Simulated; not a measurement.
# S4Na4Hg2, PBE: a self-consistent calculation at fixed positions

Program: an electronic-structure code (development build), plane waves with its own PAW datasets. The cell is a known structure type with other elements put in, at an estimated volume. It was generated, and needn't be a real material.

## Input

Lengths are in Å, energies in eV and positions fractional. Keys for the starting density, mixing and convergence are left out.

```yaml
crystal:
  lattice:
    - [0.0, 0.0, 5.793051]
    - [6.551347, 0.0, 0.0]
    - [3.275673, 6.046123, -2.896525]
  atoms:
    - { symbol: S, position: [0.8996, 0.2877, 0.7992] }
    - { symbol: S, position: [0.1004, 0.7123, 0.2008] }
    - { symbol: S, position: [0.6004, 0.0869, 0.2008] }
    - { symbol: S, position: [0.3996, 0.9131, 0.7992] }
    - { symbol: Na, position: [0.14885, 0.19605, 0.2977] }
    - { symbol: Na, position: [0.85115, 0.80395, 0.7023] }
    - { symbol: Na, position: [0.35115, 0.49375, 0.7023] }
    - { symbol: Na, position: [0.64885, 0.50625, 0.2977] }
    - { symbol: Hg, position: [0.25, 0.0, 0.0] }
    - { symbol: Hg, position: [0.75, 0.0, 0.0] }
kpoints:
  mp_grid: { grid: [4, 3, 3], shift: [0.5, 0.0, 0.0] }
magnetization:
  spin_polarized: false
scf:
  occupations: { method: fermi_dirac }
  lower_state_search: "off"
hamiltonian:
  pseudopotentials: { kind: paw }
  xc: pbe
basis:
  ecutwfc: 420
```

## Result

- Free energy: -37181.8613 eV per cell, -3718.1861 eV per atom (its zero depends on the PAW datasets)
- Energy extrapolated to zero smearing: -37181.8610 eV per cell
- Valence electrons: 100
- k-points at the start of the run: 12
- Spin: not polarised

Electrons near each atom are the smooth valence density's integral over a sphere (radii in Å: S 1.32, Na 1.40, Hg 1.40). The spheres may overlap, only waves up to 11 Å⁻¹ are summed, and the values aren't ionic charges.

| Atom | Electrons |
|---|---|
| S 1 | 5.67 |
| S 2 | 5.67 |
| S 3 | 5.67 |
| S 4 | 5.67 |
| Na 5 | 8.18 |
| Na 6 | 8.18 |
| Na 7 | 8.18 |
| Na 8 | 8.18 |
| Hg 9 | 19.37 |
| Hg 10 | 19.37 |

Long-wave Fourier components of the smooth valence density, as its integral over the cell times exp(-iG·r), in electrons:

| h k l | d, Å | Re | Im |
|---|---|---|---|
| 0 0 1 | 6.046 | 31.6 | 0.00 |
| 0 1 0 | 5.760 | 30.0 | 0.00 |
| 0 1 1 | 5.760 | 30.0 | 0.00 |
| 1 1 -1 | 3.526 | 10.1 | 0.00 |
| 1 -1 -2 | 3.526 | -10.1 | 0.00 |
| 1 1 1 | 3.526 | -10.1 | 0.00 |
| 1 -1 0 | 3.526 | 10.1 | 0.00 |
| 0 1 2 | 3.433 | 40.5 | 0.00 |
| 0 1 -1 | 3.433 | 40.5 | 0.00 |
| 0 2 1 | 3.276 | 7.71 | 0.00 |
| 0 0 2 | 3.023 | -5.69 | 0.00 |
| 2 0 -1 | 2.897 | 12.2 | 0.00 |
| 0 2 0 | 2.880 | 24.7 | 0.00 |
| 0 2 2 | 2.880 | 24.7 | 0.00 |

This state isn't known to be the ground state.
